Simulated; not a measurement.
# La3Br3Ga, PBE: a self-consistent calculation at fixed positions

Program: an electronic-structure code (development build), plane waves with its own PAW datasets. The cell is a slab in vacuum. It was generated, and needn't be a real material.

## Input

Lengths are in Å, energies in eV and positions fractional. Keys for the starting density, mixing and convergence are left out.

```yaml
crystal:
  lattice:
    - [5.968018, 0.0, 0.0]
    - [-0.096833, -8.277667, 0.0]
    - [0.0, 0.0, 18.98890753]
  atoms:
    - { symbol: La, position: [0.507443, 0.887343, 0.44650809] }
    - { symbol: La, position: [0.006457, 0.132621, 0.55198315] }
    - { symbol: La, position: [0.492823, 0.38072, 0.45091875] }
    - { symbol: Br, position: [0.512907, 0.628451, 0.55605699] }
    - { symbol: Br, position: [0.002171, 0.876631, 0.44394301] }
    - { symbol: Br, position: [0.003138, 0.383734, 0.44397757] }
    - { symbol: Ga, position: [0.487907, 0.11958, 0.55338885] }
kpoints:
  mp_grid: { grid: [3, 2, 1], shift: [0.5, 0.5, 0.0] }
magnetization:
  spin_polarized: false
scf:
  occupations: { method: fermi_dirac }
hamiltonian:
  pseudopotentials: { kind: paw }
  xc: pbe
basis:
  ecutwfc: 420
efield:
  axis: 3
  dipole_correction: true
```

## Result

- Free energy: -30888.5653 eV per cell, -4412.6522 eV per atom (its zero depends on the PAW datasets)
- Energy extrapolated to zero smearing: -30888.4641 eV per cell
- Valence electrons: 67
- k-points at the start of the run: 3
- Spin: not polarised

Electrons near each atom are the smooth valence density's integral over a sphere (radii in Å: La 1.40, Br 1.40, Ga 1.40). The spheres may overlap, only waves up to 11 Å⁻¹ are summed, and the values aren't ionic charges.

| Atom | Electrons |
|---|---|
| La 1 | 8.24 |
| La 2 | 8.24 |
| La 3 | 8.25 |
| Br 4 | 6.09 |
| Br 5 | 6.15 |
| Br 6 | 6.16 |
| Ga 7 | 12.11 |

Long-wave Fourier components of the smooth valence density, as its integral over the cell times exp(-iG·r), in electrons:

| h k l | d, Å | Re | Im |
|---|---|---|---|
| 0 0 1 | 18.989 | -61.8 | -1.40 |
| 0 0 2 | 9.495 | 48.0 | 2.05 |
| 0 1 0 | 8.278 | 11.0 | -10.8 |
| 0 1 1 | 7.588 | -6.79 | 13.4 |
| 0 1 -1 | 7.588 | -13.7 | 7.02 |
| 0 0 3 | 6.330 | -29.6 | -1.70 |
| 0 1 2 | 6.239 | 1.98 | -14.4 |
| 0 1 -2 | 6.239 | 14.5 | -2.64 |
| 1 0 0 | 5.968 | -14.5 | -0.97 |
| 1 0 1 | 5.693 | 13.8 | -1.51 |
| 1 0 -1 | 5.693 | 13.3 | 3.33 |
| 1 0 2 | 5.053 | -11.3 | 3.63 |
| 1 0 -2 | 5.053 | -10.6 | -5.11 |
| 0 1 3 | 5.028 | 2.55 | 13.6 |

This state isn't known to be the ground state.
